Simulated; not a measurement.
# ThGa, r2SCAN: a self-consistent calculation at fixed positions

Program: an electronic-structure code (development build), plane waves with its own PAW datasets. The cell is a known structure type with other elements put in, then strained and with its atoms displaced. It was generated, and needn't be a real material.

## Input

Lengths are in Å, energies in eV and positions fractional. Keys for the starting density, mixing and convergence are left out.

```yaml
crystal:
  lattice:
    - [0.113619, 2.982971, 2.775197]
    - [2.927882, -0.018063, 2.906879]
    - [2.981968, 3.168739, -0.072149]
  atoms:
    - { symbol: Th, position: [0.035643, 0.957406, 0.981019] }
    - { symbol: Ga, position: [0.493103, 0.53168, 0.484299] }
kpoints:
  mp_grid: { grid: [6, 5, 5], shift: [0.0, 0.0, 0.0] }
magnetization:
  spin_polarized: false
scf:
  occupations: { method: fermi_dirac }
  lower_state_search: "off"
hamiltonian:
  pseudopotentials: { kind: paw }
  xc: r2scan
basis:
  ecutwfc: 500
```

## Result

- Free energy: -17034.9798 eV per cell, -8517.4899 eV per atom (its zero depends on the PAW datasets)
- Energy extrapolated to zero smearing: -17034.9444 eV per cell
- Valence electrons: 25
- k-points at the start of the run: 76
- Spin: not polarised

Electrons near each atom are the smooth valence density's integral over a sphere (radii in Å: Th 1.40, Ga 1.40). The spheres may overlap, only waves up to 11 Å⁻¹ are summed, and the values aren't ionic charges.

| Atom | Electrons |
|---|---|
| Th 1 | 8.57 |
| Ga 2 | 12.40 |

Long-wave Fourier components of the smooth valence density, as its integral over the cell times exp(-iG·r), in electrons:

| h k l | d, Å | Re | Im |
|---|---|---|---|
| 0 0 1 | 3.516 | -4.91 | -0.37 |
| 0 1 0 | 3.441 | -4.97 | 3.27 |
| 1 1 1 | 3.412 | -5.05 | 1.37 |
| 1 0 0 | 3.242 | -5.29 | -1.40 |
| 1 0 1 | 3.075 | 13.1 | 0.93 |
| 0 1 1 | 2.894 | 12.0 | 0.32 |
| 1 1 0 | 2.872 | 12.1 | -1.27 |
| 0 1 -1 | 2.175 | 8.50 | -1.91 |
| 1 1 2 | 2.171 | 8.75 | 0.71 |
| 1 2 1 | 2.063 | 7.88 | -1.26 |
| 1 -1 0 | 2.050 | 7.85 | 1.12 |
| 2 1 1 | 2.030 | 8.10 | -0.17 |
| 1 0 -1 | 2.015 | 7.91 | -0.75 |
| 1 0 2 | 1.896 | -5.59 | -1.55 |

This state isn't known to be the ground state.
